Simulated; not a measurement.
# Ga8Eu2, r2SCAN: a self-consistent calculation at fixed positions

Program: an electronic-structure code (development build), plane waves with its own PAW datasets. The cell is strained, with displaced atoms. It was generated, and needn't be a real material.

## Input

Lengths are in Å, energies in eV and positions fractional. Keys for the starting density, mixing and convergence are left out.

```yaml
crystal:
  lattice:
    - [-2.202261, 2.217613, 5.191145]
    - [4.404909, 0.053006, -0.021696]
    - [2.308273, 6.652102, -5.147131]
  atoms:
    - { symbol: Ga, position: [0.138835, 0.254691, 0.631716] }
    - { symbol: Ga, position: [0.576837, 0.269402, 0.109158] }
    - { symbol: Ga, position: [0.381049, 0.734888, 0.855381] }
    - { symbol: Ga, position: [0.913793, 0.787901, 0.384892] }
    - { symbol: Ga, position: [0.047107, 0.367207, 0.308235] }
    - { symbol: Ga, position: [0.571595, 0.413579, 0.795961] }
    - { symbol: Ga, position: [0.424837, 0.615845, 0.185779] }
    - { symbol: Ga, position: [0.912405, 0.569387, 0.689243] }
    - { symbol: Eu, position: [0.026805, 0.010994, 0.982048] }
    - { symbol: Eu, position: [0.501106, 0.996505, 0.484898] }
kpoints:
  mp_grid: { grid: [4, 5, 3], shift: [0.0, 0.0, 0.5] }
magnetization:
  spin_polarized: false
scf:
  occupations: { method: fermi_dirac, width: 0.0725 }
  lower_state_search: standard
hamiltonian:
  pseudopotentials: { kind: paw }
  xc: r2scan
basis:
  ecutwfc: 500
```

## Result

- Free energy: -47871.7144 eV per cell, -4787.1714 eV per atom (its zero depends on the PAW datasets)
- Energy extrapolated to zero smearing: -47871.6224 eV per cell
- Valence electrons: 138
- k-points at the start of the run: 31
- Spin: not polarised

Electrons near each atom are the smooth valence density's integral over a sphere (radii in Å: Ga 1.40, Eu 1.40). The spheres may overlap, only waves up to 11 Å⁻¹ are summed, and the values aren't ionic charges.

| Atom | Electrons |
|---|---|
| Ga 1 | 12.16 |
| Ga 2 | 12.18 |
| Ga 3 | 12.13 |
| Ga 4 | 12.16 |
| Ga 5 | 12.21 |
| Ga 6 | 12.35 |
| Ga 7 | 12.18 |
| Ga 8 | 12.30 |
| Eu 9 | 14.71 |
| Eu 10 | 14.68 |

Long-wave Fourier components of the smooth valence density, as its integral over the cell times exp(-iG·r), in electrons:

| h k l | d, Å | Re | Im |
|---|---|---|---|
| 0 0 1 | 8.119 | -1.14 | 3.48 |
| 1 0 0 | 5.469 | -1.35 | -5.15 |
| 1 0 -1 | 5.169 | -14.4 | -3.08 |
| 1 0 1 | 4.090 | -11.1 | -3.09 |
| 1 -1 -1 | 4.066 | 1.31 | -3.46 |
| 0 0 2 | 4.060 | -8.08 | 2.74 |
| 0 1 0 | 4.037 | -9.60 | -2.61 |
| 0 1 1 | 3.907 | -2.81 | -6.15 |
| 1 -1 0 | 3.849 | 4.25 | -1.04 |
| 1 0 -2 | 3.733 | 2.06 | -6.19 |
| 1 -1 -2 | 3.455 | 4.39 | -4.89 |
| 0 1 -1 | 3.379 | -2.65 | 4.03 |
| 0 1 2 | 3.163 | 20.3 | 8.62 |
| 1 -1 1 | 3.088 | 20.2 | -0.46 |

This state isn't known to be the ground state.
